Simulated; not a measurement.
# ThAu2In, a composed functional: a self-consistent calculation at fixed positions

Program: an electronic-structure code (development build), plane waves with its own PAW datasets. The cell is disordered. It was generated, and needn't be a real material.

## Input

Lengths are in Å, energies in eV and positions fractional. Keys for the starting density, mixing and convergence are left out.

```yaml
crystal:
  lattice:
    - [3.965044, 0.6603, 0.781486]
    - [-0.554026, 5.372364, -0.395708]
    - [-0.059532, -0.755764, 4.463191]
  atoms:
    - { symbol: Th, position: [0.796957, 0.842559, 0.468148] }
    - { symbol: Au, position: [0.797112, 0.393964, 0.792784] }
    - { symbol: Au, position: [0.260799, 0.69757, 0.884248] }
    - { symbol: In, position: [0.392282, 0.368229, 0.306974] }
kpoints:
  mp_grid: { grid: [5, 4, 4], shift: [0.0, 0.5, 0.0] }
magnetization:
  spin_polarized: false
scf:
  occupations: { method: fermi_dirac }
  lower_state_search: "off"
hamiltonian:
  pseudopotentials: { kind: paw }
  xc:
    exchange: { pbe: { weight: 1.0, kappa: 1.258, mu: 0.1141 } }
    correlation: lda
basis:
  ecutwfc: 420
```

## Result

- Free energy: -44836.6743 eV per cell, -11209.1686 eV per atom (its zero depends on the PAW datasets)
- Energy extrapolated to zero smearing: -44836.6229 eV per cell
- Valence electrons: 63
- k-points at the start of the run: 40
- Spin: not polarised

Electrons near each atom are the smooth valence density's integral over a sphere (radii in Å: Th 1.40, Au 1.40, In 1.40). The spheres may overlap, only waves up to 11 Å⁻¹ are summed, and the values aren't ionic charges.

| Atom | Electrons |
|---|---|
| Th 1 | 8.58 |
| Au 2 | 18.10 |
| Au 3 | 18.17 |
| In 4 | 11.60 |

Long-wave Fourier components of the smooth valence density, as its integral over the cell times exp(-iG·r), in electrons:

| h k l | d, Å | Re | Im |
|---|---|---|---|
| 0 1 0 | 5.243 | -20.6 | 4.10 |
| 0 0 1 | 4.339 | 5.20 | 13.8 |
| 1 0 0 | 4.035 | -2.28 | -0.64 |
| 0 1 -1 | 3.839 | -1.37 | 13.7 |
| 1 1 0 | 3.338 | 14.6 | 3.14 |
| 1 0 1 | 3.232 | -5.83 | 0.09 |
| 1 -1 0 | 3.073 | -9.45 | -2.33 |
| 0 1 1 | 2.999 | -10.4 | -1.79 |
| 1 -1 1 | 2.904 | -13.7 | -22.5 |
| 1 0 -1 | 2.739 | 7.57 | -14.1 |
| 1 1 -1 | 2.673 | -4.16 | -15.5 |
| 0 2 0 | 2.621 | -7.49 | 12.8 |
| 1 1 1 | 2.620 | 24.0 | 5.08 |
| 0 2 -1 | 2.537 | -5.12 | -4.17 |

This state isn't known to be the ground state.
